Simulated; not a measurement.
# LiCoO2, a composed functional: a self-consistent calculation at fixed positions

Program: an electronic-structure code (development build), plane waves with its own PAW datasets. The cell matches entry 4505482 of the Crystallography Open Database, at 1.009 times its volume per atom.

## Input

Lengths are in Å, energies in eV and positions fractional. Keys for the starting density, mixing and convergence are left out.

```yaml
crystal:
  lattice:
    - [1.4119, 2.44548, 0.0]
    - [-1.4119, 2.44548, 0.0]
    - [0.0, -1.63032, 4.698511]
  atoms:
    - { symbol: Li, position: [0.0, 0.0, 0.0] }
    - { symbol: Co, position: [0.5, 0.5, 0.5], spin: 3.0 }
    - { symbol: O, position: [0.2397, 0.2397, 0.7191] }
    - { symbol: O, position: [0.7603, 0.7603, 0.2809] }
kpoints:
  mp_grid: { grid: [5, 5, 2], shift: [0, 0, 0] }
magnetization:
  spin_polarized: true
scf:
  occupations: { method: fermi_dirac }
hamiltonian:
  pseudopotentials: { kind: paw }
  xc:
    exchange: pbe
    correlation: pbe
    exx: [{ coeff: 0.215, omega: 0.861 }, { coeff: 0.075 }]
basis:
  ecutwfc: 420
```

## Result

The hybrid ran on the mesh above. Its free energy and density were then corrected to a 7×7×4 mesh, by adding the change that a PBE run showed between the two meshes.

- Free energy: -6465.2709 eV per cell, -1616.3177 eV per atom (its zero depends on the PAW datasets)
- Valence electrons: 32
- k-points at the start of the run: 18
- Spin: collinear, with every site's spin moment under 0.01 μB

Electrons near each atom are the smooth valence density's integral over a sphere (radii in Å: Li 1.40, Co 1.39, O 0.95). The spheres may overlap, only waves up to 11 Å⁻¹ are summed, and the values aren't ionic charges.

| Atom | Electrons |
|---|---|
| Li 1 | 3.37 |
| Co 2 | 17.79 |
| O 3 | 5.76 |
| O 4 | 5.76 |

Long-wave Fourier components of the smooth valence density, as its integral over the cell times exp(-iG·r), in electrons:

| h k l | d, Å | Re | Im |
|---|---|---|---|
| 0 0 1 | 4.699 | -14.4 | 0.00 |
| 0 1 0 | 2.409 | -8.87 | 0.00 |
| 1 0 0 | 2.409 | -8.87 | 0.00 |
| 1 1 -1 | 2.409 | -8.87 | 0.00 |
| 0 0 2 | 2.349 | 5.65 | 0.00 |
| 0 1 -1 | 2.310 | 5.15 | 0.00 |
| 1 0 -1 | 2.310 | 5.15 | 0.00 |
| 1 1 0 | 2.310 | 5.15 | 0.00 |
| 0 1 1 | 2.009 | 17.0 | 0.00 |
| 1 0 1 | 2.009 | 17.0 | 0.00 |
| 1 1 -2 | 2.009 | 17.0 | 0.00 |
| 0 1 -2 | 1.847 | -5.81 | 0.00 |
| 1 0 -2 | 1.847 | -5.81 | 0.00 |
| 1 1 1 | 1.847 | -5.81 | 0.00 |

This state isn't known to be the ground state.
